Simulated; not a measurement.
# Li2PbSiS4, r2SCAN: a self-consistent calculation at fixed positions

Program: an electronic-structure code (development build), plane waves with its own PAW datasets. The cell is strained, with displaced atoms. It was generated, and needn't be a real material.

## Input

Lengths are in Å, energies in eV and positions fractional. Keys for the starting density, mixing and convergence are left out.

```yaml
crystal:
  lattice:
    - [-3.234247, 3.279292, 4.000763]
    - [3.329637, -3.260946, 4.065139]
    - [3.31512, 3.341819, -3.985433]
  atoms:
    - { symbol: Li, position: [0.750749, 0.260472, 0.501641] }
    - { symbol: Li, position: [0.250054, 0.75077, 0.502553] }
    - { symbol: Pb, position: [0.490549, 0.490832, 0.985673] }
    - { symbol: Si, position: [0.996014, 0.994922, 0.996728] }
    - { symbol: S, position: [0.334837, 0.349099, 0.374801] }
    - { symbol: S, position: [0.660285, 0.029239, 0.994206] }
    - { symbol: S, position: [0.9691, 0.969833, 0.614322] }
    - { symbol: S, position: [0.045187, 0.648459, 0.991716] }
kpoints:
  mp_grid: { grid: [4, 4, 4], shift: [0.0, 0.0, 0.0] }
magnetization:
  spin_polarized: false
scf:
  occupations: { method: fermi_dirac }
  lower_state_search: "off"
hamiltonian:
  pseudopotentials: { kind: paw }
  xc: r2scan
basis:
  ecutwfc: 500
```

## Result

- Free energy: -16601.8955 eV per cell, -2075.2369 eV per atom (its zero depends on the PAW datasets)
- Energy extrapolated to zero smearing: -16601.8955 eV per cell
- Valence electrons: 48
- k-points at the start of the run: 36
- Spin: not polarised

Electrons near each atom are the smooth valence density's integral over a sphere (radii in Å: Li 1.40, Pb 1.40, Si 1.40, S 1.32). The spheres may overlap, only waves up to 11 Å⁻¹ are summed, and the values aren't ionic charges.

| Atom | Electrons |
|---|---|
| Li 1 | 2.65 |
| Li 2 | 2.69 |
| Pb 3 | 11.71 |
| Si 4 | 3.82 |
| S 5 | 5.37 |
| S 6 | 5.46 |
| S 7 | 5.36 |
| S 8 | 5.38 |

Long-wave Fourier components of the smooth valence density, as its integral over the cell times exp(-iG·r), in electrons:

| h k l | d, Å | Re | Im |
|---|---|---|---|
| 0 1 0 | 5.188 | -4.84 | -0.55 |
| 1 0 0 | 5.127 | -4.15 | -1.05 |
| 0 1 -1 | 5.106 | -4.52 | 0.30 |
| 1 0 -1 | 5.068 | -4.67 | 0.30 |
| 0 0 1 | 4.747 | 10.4 | 1.22 |
| 1 -1 0 | 4.633 | 10.2 | 0.83 |
| 1 1 -1 | 4.032 | 1.31 | 0.68 |
| 1 -1 -1 | 3.321 | 3.84 | -0.02 |
| 1 -1 1 | 3.310 | 4.26 | 0.70 |
| 1 1 0 | 3.104 | 11.9 | 9.76 |
| 0 2 -1 | 3.062 | 11.4 | -8.61 |
| 1 1 -2 | 3.043 | 12.6 | 8.52 |
| 2 0 -1 | 3.021 | 11.1 | -8.67 |
| 0 1 1 | 2.832 | -7.67 | 4.16 |

This state isn't known to be the ground state.
